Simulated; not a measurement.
# Cm2As2, r2SCAN +U: a self-consistent calculation at fixed positions

Program: an electronic-structure code (development build), plane waves with its own PAW datasets. The cell is a known structure type with other elements put in, at an estimated volume. It was generated, and needn't be a real material.

## Input

Lengths are in Å, energies in eV and positions fractional. Keys for the starting density, mixing and convergence are left out.

```yaml
crystal:
  lattice:
    - [5.94092669, 2.97046335, 2.97046335]
    - [2.97046335, 5.94092669, 2.97046335]
    - [2.97046335, 2.97046335, 5.94092669]
  atoms:
    - { symbol: Cm, position: [0.0, 0.0, 0.0], spin: 7.0 }
    - { symbol: Cm, position: [0.5, 0.5, 0.5], spin: 7.0 }
    - { symbol: As, position: [0.25, 0.25, 0.25] }
    - { symbol: As, position: [0.75, 0.75, 0.75] }
kpoints:
  mp_grid: { grid: [5, 5, 5], shift: [0.5, 0.5, 0.5] }
magnetization:
  spin_polarized: true
scf:
  occupations: { method: fermi_dirac, width: 0.0398 }
hamiltonian:
  pseudopotentials: { kind: paw }
  xc: r2scan
  hubbard:
    projectors: all-electron-ortho-atomic
    sites: [{ species: Cm, l: f, u_eff: 5.6 }]
basis:
  ecutwfc: 500
```

## Result

- Free energy: -42133.8099 eV per cell, -10533.4525 eV per atom (its zero depends on the PAW datasets)
- Energy extrapolated to zero smearing: -42133.8086 eV per cell
- Valence electrons: 66
- k-points at the start of the run: 19
- Spin: collinear
- Total spin moment of the cell: about 14.0 μB

Electrons near each atom are the smooth valence density's integral over a sphere (radii in Å: Cm 1.40, As 1.40). The spheres may overlap, only waves up to 11 Å⁻¹ are summed, and the values aren't ionic charges. The spin moments are the program's own, from other spheres that don't overlap.

| Atom | Electrons | Spin moment, μB |
|---|---|---|
| Cm 1 | 15.27 | 6.89 |
| Cm 2 | 15.27 | 6.89 |
| As 3 | 14.34 | -0.15 |
| As 4 | 14.34 | -0.15 |

Long-wave Fourier components of the smooth valence density, as its integral over the cell times exp(-iG·r), in electrons:

| h k l | d, Å | Re | Im |
|---|---|---|---|
| 2 2 2 | 3.430 | -0.54 | 0.00 |
| 0 1 1 | 3.430 | -0.54 | 0.00 |
| 1 1 0 | 3.430 | -0.54 | 0.00 |
| 1 0 1 | 3.430 | -0.54 | 0.00 |
| 1 2 1 | 2.970 | 39.0 | 0.00 |
| 1 1 2 | 2.970 | 39.0 | 0.00 |
| 2 1 1 | 2.970 | 39.0 | 0.00 |
| 2 3 3 | 2.100 | 26.9 | 0.00 |
| 3 2 3 | 2.100 | 26.9 | 0.00 |
| 3 3 2 | 2.100 | 26.9 | 0.00 |
| 0 1 -1 | 2.100 | 26.8 | 0.00 |
| 1 0 -1 | 2.100 | 26.8 | 0.00 |
| 1 -1 0 | 2.100 | 26.8 | 0.00 |
| 3 3 4 | 1.791 | -3.70 | 0.00 |

This state isn't known to be the ground state. An open f shell has many self-consistent states, and a run often ends in a higher one.
